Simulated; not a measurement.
# V2H2, a composed functional: a self-consistent calculation at fixed positions

Program: an electronic-structure code (development build), plane waves with its own PAW datasets. The cell is a known structure type with other elements put in, at an estimated volume. It was generated, and needn't be a real material.

## Input

Lengths are in Å, energies in eV and positions fractional. Keys for the starting density, mixing and convergence are left out.

```yaml
crystal:
  lattice:
    - [1.472327, 2.550144, 0.0]
    - [-1.472327, 2.550144, 0.0]
    - [0.0, 0.0, 4.696383]
  atoms:
    - { symbol: V, position: [0.33333, 0.33334, 0.0], spin: 2.0 }
    - { symbol: V, position: [0.66666, 0.66667, 0.5], spin: -2.0 }
    - { symbol: H, position: [0.33333, 0.33334, 0.385] }
    - { symbol: H, position: [0.66666, 0.66667, 0.885] }
kpoints:
  mp_grid: { grid: [7, 7, 4], shift: [0, 0, 0] }
magnetization:
  spin_polarized: true
scf:
  occupations: { method: gaussian, width: 0.011 }
hamiltonian:
  pseudopotentials: { kind: paw }
  xc:
    exchange: pbe
    correlation: pbe
    exx: [{ coeff: 0.175, omega: 0.737 }, { coeff: 0.056 }]
basis:
  ecutwfc: 420
```

## Result

- Free energy: -5855.0952 eV per cell, -1463.7738 eV per atom (its zero depends on the PAW datasets)
- Energy extrapolated to zero smearing: -5855.0952 eV per cell
- Valence electrons: 28
- k-points at the start of the run: 28
- Spin: collinear
- Total spin moment of the cell: about 0.0 μB

Electrons near each atom are the smooth valence density's integral over a sphere (radii in Å: V 1.40, H 0.66). The spheres may overlap, only waves up to 11 Å⁻¹ are summed, and the values aren't ionic charges. The spin moments are the program's own, from other spheres that don't overlap.

| Atom | Electrons | Spin moment, μB |
|---|---|---|
| V 1 | 12.37 | 1.20 |
| V 2 | 12.37 | -1.19 |
| H 3 | 0.80 | 0.00 |
| H 4 | 0.80 | 0.00 |

Long-wave Fourier components of the smooth valence density, as its integral over the cell times exp(-iG·r), in electrons:

| h k l | d, Å | Re | Im |
|---|---|---|---|
| 1 1 0 | 2.550 | -7.95 | 0.00 |
| 0 1 0 | 2.550 | -7.95 | 0.00 |
| 1 0 0 | 2.550 | -7.95 | 0.00 |
| 0 0 2 | 2.348 | 13.4 | 1.05 |
| 1 1 1 | 2.241 | 0.56 | 10.5 |
| 1 1 -1 | 2.241 | -0.56 | 10.5 |
| 0 1 1 | 2.241 | -0.56 | -10.5 |
| 0 1 -1 | 2.241 | 0.56 | -10.5 |
| 1 0 1 | 2.241 | -0.56 | -10.5 |
| 1 0 -1 | 2.241 | 0.56 | -10.5 |
| 0 1 2 | 1.727 | -4.81 | -0.32 |
| 0 1 -2 | 1.727 | -4.81 | 0.32 |
| 1 0 2 | 1.727 | -4.81 | -0.32 |
| 1 0 -2 | 1.727 | -4.81 | 0.32 |

This state isn't known to be the ground state.
